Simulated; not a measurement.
# La2As4Cu2, r2SCAN: a self-consistent calculation at fixed positions

Program: an electronic-structure code (development build), plane waves with its own PAW datasets. The cell is a known structure type with other elements put in, then strained and with its atoms displaced. It was generated, and needn't be a real material.

## Input

Lengths are in Å, energies in eV and positions fractional. Keys for the starting density, mixing and convergence are left out.

```yaml
crystal:
  lattice:
    - [3.925677, -0.062167, -0.033351]
    - [-0.062167, 4.146524, 0.035881]
    - [-0.08458, 0.090998, 10.078023]
  atoms:
    - { symbol: La, position: [0.259551, 0.260133, 0.234647] }
    - { symbol: La, position: [0.778558, 0.756064, 0.765229] }
    - { symbol: As, position: [0.755939, 0.237114, 0.997425] }
    - { symbol: As, position: [0.225561, 0.763704, 0.01498] }
    - { symbol: As, position: [0.739311, 0.778503, 0.340616] }
    - { symbol: As, position: [0.255508, 0.241257, 0.655647] }
    - { symbol: Cu, position: [0.75549, 0.256796, 0.49711] }
    - { symbol: Cu, position: [0.286275, 0.722285, 0.48801] }
kpoints:
  mp_grid: { grid: [5, 4, 2], shift: [0.0, 0.0, 0.0] }
magnetization:
  spin_polarized: false
scf:
  occupations: { method: gaussian, width: 0.0173 }
  lower_state_search: "off"
hamiltonian:
  pseudopotentials: { kind: paw }
  xc: r2scan
basis:
  ecutwfc: 500
```

## Result

- Free energy: -45257.4232 eV per cell, -5657.1779 eV per atom (its zero depends on the PAW datasets)
- Energy extrapolated to zero smearing: -45257.4232 eV per cell
- Valence electrons: 120
- k-points at the start of the run: 22
- Spin: not polarised

Electrons near each atom are the smooth valence density's integral over a sphere (radii in Å: La 1.40, As 1.40, Cu 1.40). The spheres may overlap, only waves up to 11 Å⁻¹ are summed, and the values aren't ionic charges.

| Atom | Electrons |
|---|---|
| La 1 | 8.30 |
| La 2 | 8.22 |
| As 3 | 14.02 |
| As 4 | 14.04 |
| As 5 | 14.35 |
| As 6 | 14.28 |
| Cu 7 | 18.57 |
| Cu 8 | 18.60 |

Long-wave Fourier components of the smooth valence density, as the integral over the cell of the density times exp(-iG·r), in electrons:

| h k l | d, Å | Re | Im |
|---|---|---|---|
| 0 0 1 | 10.076 | -22.1 | -3.04 |
| 0 0 2 | 5.038 | 34.7 | 0.96 |
| 0 1 0 | 4.144 | 1.11 | -0.44 |
| 1 0 0 | 3.924 | -1.38 | 0.41 |
| 0 1 1 | 3.857 | 14.1 | 0.03 |
| 0 1 -1 | 3.810 | -6.36 | 1.03 |
| 1 0 -1 | 3.677 | -0.43 | -1.77 |
| 1 0 1 | 3.636 | 12.2 | 1.64 |
| 0 0 3 | 3.359 | 9.45 | -5.97 |
| 0 1 2 | 3.228 | -22.7 | -0.25 |
| 0 1 -2 | 3.174 | 17.7 | -1.62 |
| 1 0 -2 | 3.121 | 20.2 | 1.33 |
| 1 0 2 | 3.071 | -21.9 | -0.41 |
| 1 -1 0 | 2.894 | -20.1 | 5.36 |

This state isn't known to be the ground state.
